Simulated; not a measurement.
# F4, HSE06: a self-consistent calculation at fixed positions

Program: an electronic-structure code (development build), plane waves with its own PAW datasets. The cell is a known structure type with other elements put in, at an estimated volume. It was generated, and needn't be a real material.

## Input

Lengths are in Å, energies in eV and positions fractional. Keys for the starting density, mixing and convergence are left out.

```yaml
crystal:
  lattice:
    - [-2.315153, 0.0, 1.662161]
    - [0.0, -6.12922, 0.0]
    - [2.315153, 0.0, 1.662161]
  atoms:
    - { symbol: F, position: [0.13, 0.9, 0.13] }
    - { symbol: F, position: [0.63, 0.6, 0.63] }
    - { symbol: F, position: [0.87, 0.1, 0.87] }
    - { symbol: F, position: [0.37, 0.4, 0.37] }
kpoints:
  mp_grid: { grid: [5, 2, 5], shift: [0, 0, 0] }
magnetization:
  spin_polarized: false
scf:
  occupations: { method: fermi_dirac, width: 0.0664 }
hamiltonian:
  pseudopotentials: { kind: paw }
  xc: hse06
basis:
  ecutwfc: 420
```

## Result

The hybrid ran on the mesh above. Its free energy and density were then corrected to a 7×3×7 mesh, by adding the change that a PBE run showed between the two meshes.

- Free energy: -3220.2659 eV per cell, -805.0665 eV per atom (its zero depends on the PAW datasets)
- Valence electrons: 28
- k-points at the start of the run: 18
- Spin: not polarised

Electrons near each atom are the smooth valence density's integral over a sphere (radii in Å: F 0.96). The spheres may overlap, only waves up to 11 Å⁻¹ are summed, and the values aren't ionic charges.

| Atom | Electrons |
|---|---|
| F 1 | 6.51 |
| F 2 | 6.51 |
| F 3 | 6.51 |
| F 4 | 6.51 |

Long-wave Fourier components of the smooth valence density, as its integral over the cell times exp(-iG·r), in electrons:

| h k l | d, Å | Re | Im |
|---|---|---|---|
| 0 2 0 | 3.065 | 6.57 | 0.00 |
| 0 1 1 | 2.471 | 10.1 | 0.00 |
| 0 1 -1 | 2.471 | 10.1 | 0.00 |
| 1 1 0 | 2.471 | 10.1 | 0.00 |
| 1 -1 0 | 2.471 | 10.1 | 0.00 |
| 1 0 -1 | 2.315 | 17.4 | 0.00 |
| 0 2 1 | 2.026 | 10.9 | 0.00 |
| 0 2 -1 | 2.026 | -10.9 | 0.00 |
| 1 2 0 | 2.026 | 10.9 | 0.00 |
| 1 -2 0 | 2.026 | -10.9 | 0.00 |
| 1 2 -1 | 1.847 | 4.29 | 0.00 |
| 1 -2 -1 | 1.847 | 4.29 | 0.00 |
| 1 0 1 | 1.662 | -0.83 | 0.00 |
| 0 3 1 | 1.629 | -3.07 | 0.00 |

This state isn't known to be the ground state.
